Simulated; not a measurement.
# Sr2Ge4Cd4, PBE: a self-consistent calculation at fixed positions

Program: an electronic-structure code (development build), plane waves with its own PAW datasets. The cell is strained, with displaced atoms. It was generated, and needn't be a real material.

## Input

Lengths are in Å, energies in eV and positions fractional. Keys for the starting density, mixing and convergence are left out.

```yaml
crystal:
  lattice:
    - [-2.288472, 2.266121, 5.881325]
    - [4.532893, -0.014966, -0.011404]
    - [-0.029931, 9.002574, 0.012538]
  atoms:
    - { symbol: Sr, position: [0.999813, 0.001129, 0.004248] }
    - { symbol: Sr, position: [0.999481, 0.998058, 0.500844] }
    - { symbol: Ge, position: [0.774357, 0.395414, 0.31664] }
    - { symbol: Ge, position: [0.788232, 0.411047, 0.804717] }
    - { symbol: Ge, position: [0.209476, 0.597322, 0.19212] }
    - { symbol: Ge, position: [0.234073, 0.60891, 0.686461] }
    - { symbol: Cd, position: [0.501537, 0.262617, 0.618818] }
    - { symbol: Cd, position: [0.500696, 0.258239, 0.12096] }
    - { symbol: Cd, position: [0.494398, 0.738166, 0.879723] }
    - { symbol: Cd, position: [0.505787, 0.763417, 0.376969] }
kpoints:
  mp_grid: { grid: [3, 4, 2], shift: [0.5, 0.5, 0.0] }
magnetization:
  spin_polarized: false
scf:
  occupations: { method: fermi_dirac }
  lower_state_search: "off"
hamiltonian:
  pseudopotentials: { kind: paw }
  xc: pbe
basis:
  ecutwfc: 420
```

## Result

- Free energy: -57289.1606 eV per cell, -5728.9161 eV per atom (its zero depends on the PAW datasets)
- Energy extrapolated to zero smearing: -57289.1047 eV per cell
- Valence electrons: 156
- k-points at the start of the run: 12
- Spin: not polarised

Electrons near each atom are the smooth valence density's integral over a sphere (radii in Å: Sr 1.40, Ge 1.40, Cd 1.40). The spheres may overlap, only waves up to 11 Å⁻¹ are summed, and the values aren't ionic charges.

| Atom | Electrons |
|---|---|
| Sr 1 | 8.00 |
| Sr 2 | 7.99 |
| Ge 3 | 12.97 |
| Ge 4 | 12.88 |
| Ge 5 | 12.91 |
| Ge 6 | 12.94 |
| Cd 7 | 18.85 |
| Cd 8 | 18.77 |
| Cd 9 | 18.80 |
| Cd 10 | 18.82 |

Long-wave Fourier components of the smooth valence density, as its integral over the cell times exp(-iG·r), in electrons:

| h k l | d, Å | Re | Im |
|---|---|---|---|
| 0 0 1 | 8.399 | -1.30 | -0.41 |
| 1 0 1 | 5.916 | 1.62 | -1.91 |
| 1 0 0 | 5.872 | -46.3 | 0.27 |
| 1 -1 0 | 4.236 | -18.7 | -0.34 |
| 0 1 0 | 4.222 | -26.0 | 0.75 |
| 1 0 2 | 4.207 | -27.6 | -0.06 |
| 0 0 2 | 4.199 | -16.8 | -0.42 |
| 1 0 -1 | 4.160 | 0.01 | -0.82 |
| 1 -1 1 | 4.004 | 1.15 | 2.02 |
| 0 1 1 | 3.977 | -2.12 | -1.88 |
| 0 1 -1 | 3.595 | 0.20 | 2.78 |
| 1 -1 -1 | 3.593 | 1.48 | -1.11 |
| 1 -1 2 | 3.205 | -6.03 | -2.29 |
| 0 1 2 | 3.183 | -6.58 | 0.28 |

This state isn't known to be the ground state.
